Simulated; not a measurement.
# Bi2Cd2Br2GeS3, PBE with spin-orbit coupling: a self-consistent calculation at fixed positions

Program: an electronic-structure code (development build), plane waves with its own PAW datasets. The cell is a crystal's, with a point defect. It was generated, and needn't be a real material.

## Input

Lengths are in Å, energies in eV and positions fractional. Keys for the starting density, mixing and convergence are left out.

```yaml
crystal:
  lattice:
    - [0.008115, 4.128022, 0.005005]
    - [6.584884, -2.050887, 0.032116]
    - [0.130616, -0.011591, -9.792841]
  atoms:
    - { symbol: Bi, position: [0.277334, 0.561708, 0.297932] }
    - { symbol: Bi, position: [0.714369, 0.427482, 0.696989] }
    - { symbol: Cd, position: [0.009688, 0.008828, 0.502626] }
    - { symbol: Cd, position: [0.998622, 0.989712, 0.011038] }
    - { symbol: Br, position: [0.640708, 0.280658, 0.072583] }
    - { symbol: Br, position: [0.33882, 0.721587, 0.93134] }
    - { symbol: Ge, position: [0.89524, 0.841491, 0.249373] }
    - { symbol: S, position: [0.083779, 0.13848, 0.752623] }
    - { symbol: S, position: [0.379137, 0.732174, 0.547005] }
    - { symbol: S, position: [0.627821, 0.271361, 0.444985] }
kpoints:
  mp_grid: { grid: [5, 3, 2], shift: [0.0, 0.5, 0.0] }
magnetization:
  noncollinear: true
  spin_orbit: true
scf:
  occupations: { method: fermi_dirac }
hamiltonian:
  pseudopotentials: { kind: paw_fr }
  xc: pbe
basis:
  ecutwfc: 420
```

## Result

- Free energy: -53961.9856 eV per cell, -5396.1986 eV per atom (its zero depends on the PAW datasets)
- Energy extrapolated to zero smearing: -53961.9034 eV per cell
- Valence electrons: 116
- k-points at the start of the run: 16
- Spin: spinor wavefunctions, with every site's spin moment under 0.01 μB

Electrons near each atom are the smooth valence density's integral over a sphere (radii in Å: Bi 1.40, Cd 1.40, Br 1.40, Ge 1.40, S 1.32). The spheres may overlap, only waves up to 11 Å⁻¹ are summed, and the values aren't ionic charges.

| Atom | Electrons |
|---|---|
| Bi 1 | 12.78 |
| Bi 2 | 12.60 |
| Cd 3 | 18.67 |
| Cd 4 | 18.68 |
| Br 5 | 6.03 |
| Br 6 | 6.03 |
| Ge 7 | 12.80 |
| S 8 | 5.20 |
| S 9 | 5.17 |
| S 10 | 5.19 |

Long-wave Fourier components of the smooth valence density, as its integral over the cell times exp(-iG·r), in electrons:

| h k l | d, Å | Re | Im |
|---|---|---|---|
| 0 0 1 | 9.793 | -7.45 | -9.40 |
| 0 1 0 | 6.589 | 19.7 | 6.21 |
| 0 1 1 | 5.487 | 21.8 | -1.51 |
| 0 1 -1 | 5.446 | -9.62 | 6.28 |
| 0 0 2 | 4.897 | 12.5 | -3.18 |
| 0 1 2 | 3.946 | 28.8 | -7.97 |
| 1 0 0 | 3.944 | 28.8 | 3.67 |
| 1 -1 0 | 3.935 | 30.1 | -3.62 |
| 0 1 -2 | 3.915 | 41.8 | -3.10 |
| 1 0 1 | 3.658 | -3.16 | -5.92 |
| 1 0 -1 | 3.658 | 6.78 | 6.82 |
| 1 -1 -1 | 3.657 | -8.02 | 6.81 |
| 1 -1 1 | 3.645 | 8.99 | -8.59 |
| 0 2 0 | 3.294 | 22.9 | 7.50 |

This state isn't known to be the ground state.
